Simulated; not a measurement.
# Rb2Pt3Se4, PBE: a self-consistent calculation at fixed positions

Program: an electronic-structure code (development build), plane waves with its own PAW datasets. The cell is disordered. It was generated, and needn't be a real material.

## Input

Lengths are in Å, energies in eV and positions fractional. Keys for the starting density, mixing and convergence are left out.

```yaml
crystal:
  lattice:
    - [6.478642, -0.402633, 1.260675]
    - [0.144178, 5.818863, -1.817495]
    - [1.292275, -0.07364, 7.103226]
  atoms:
    - { symbol: Rb, position: [0.496604, 0.727852, 0.143843] }
    - { symbol: Rb, position: [0.944143, 0.401202, 0.197499] }
    - { symbol: Pt, position: [0.264494, 0.590452, 0.604477] }
    - { symbol: Se, position: [0.26947, 0.130182, 0.587972] }
    - { symbol: Se, position: [0.652285, 0.74466, 0.657232] }
    - { symbol: Se, position: [0.944272, 0.93192, 0.828789] }
    - { symbol: Se, position: [0.816411, 0.347678, 0.704921] }
    - { symbol: Pt, position: [0.447425, 0.15147, 0.945554] }
    - { symbol: Pt, position: [0.990052, 0.967564, 0.373951] }
kpoints:
  mp_grid: { grid: [3, 3, 3], shift: [0.5, 0.0, 0.5] }
magnetization:
  spin_polarized: false
scf:
  occupations: { method: fermi_dirac }
  lower_state_search: "off"
hamiltonian:
  pseudopotentials: { kind: paw }
  xc: pbe
basis:
  ecutwfc: 420
```

## Result

- Free energy: -65976.9289 eV per cell, -7330.7699 eV per atom (its zero depends on the PAW datasets)
- Energy extrapolated to zero smearing: -65976.7935 eV per cell
- Valence electrons: 136
- k-points at the start of the run: 14
- Spin: not polarised

Electrons near each atom are the smooth valence density's integral over a sphere (radii in Å: Rb 1.40, Pt 1.40, Se 1.40). The spheres may overlap, only waves up to 11 Å⁻¹ are summed, and the values aren't ionic charges.

| Atom | Electrons |
|---|---|
| Rb 1 | 7.49 |
| Rb 2 | 7.49 |
| Pt 3 | 16.65 |
| Se 4 | 14.72 |
| Se 5 | 14.78 |
| Se 6 | 14.79 |
| Se 7 | 14.73 |
| Pt 8 | 16.64 |
| Pt 9 | 16.69 |

Long-wave Fourier components of the smooth valence density, as the integral over the cell of the density times exp(-iG·r), in electrons:

| h k l | d, Å | Re | Im |
|---|---|---|---|
| 0 0 1 | 6.445 | -19.4 | 37.5 |
| 1 0 0 | 6.159 | 8.20 | -2.13 |
| 0 1 0 | 5.818 | 18.5 | -0.23 |
| 1 0 1 | 5.537 | -20.0 | 3.65 |
| 0 1 -1 | 5.106 | 3.67 | -8.84 |
| 1 -1 1 | 4.566 | -9.04 | -10.1 |
| 1 1 0 | 4.270 | 3.44 | -5.33 |
| 1 -1 0 | 4.190 | 17.6 | -1.98 |
| 1 0 -1 | 3.828 | -7.22 | 16.5 |
| 0 1 1 | 3.811 | 7.39 | -10.6 |
| 1 1 1 | 3.619 | -10.8 | 4.13 |
| 1 1 -1 | 3.503 | -6.81 | 13.9 |
| 1 0 2 | 3.390 | -27.7 | -5.45 |
| 1 -1 2 | 3.388 | 24.2 | 5.14 |

This state isn't known to be the ground state.
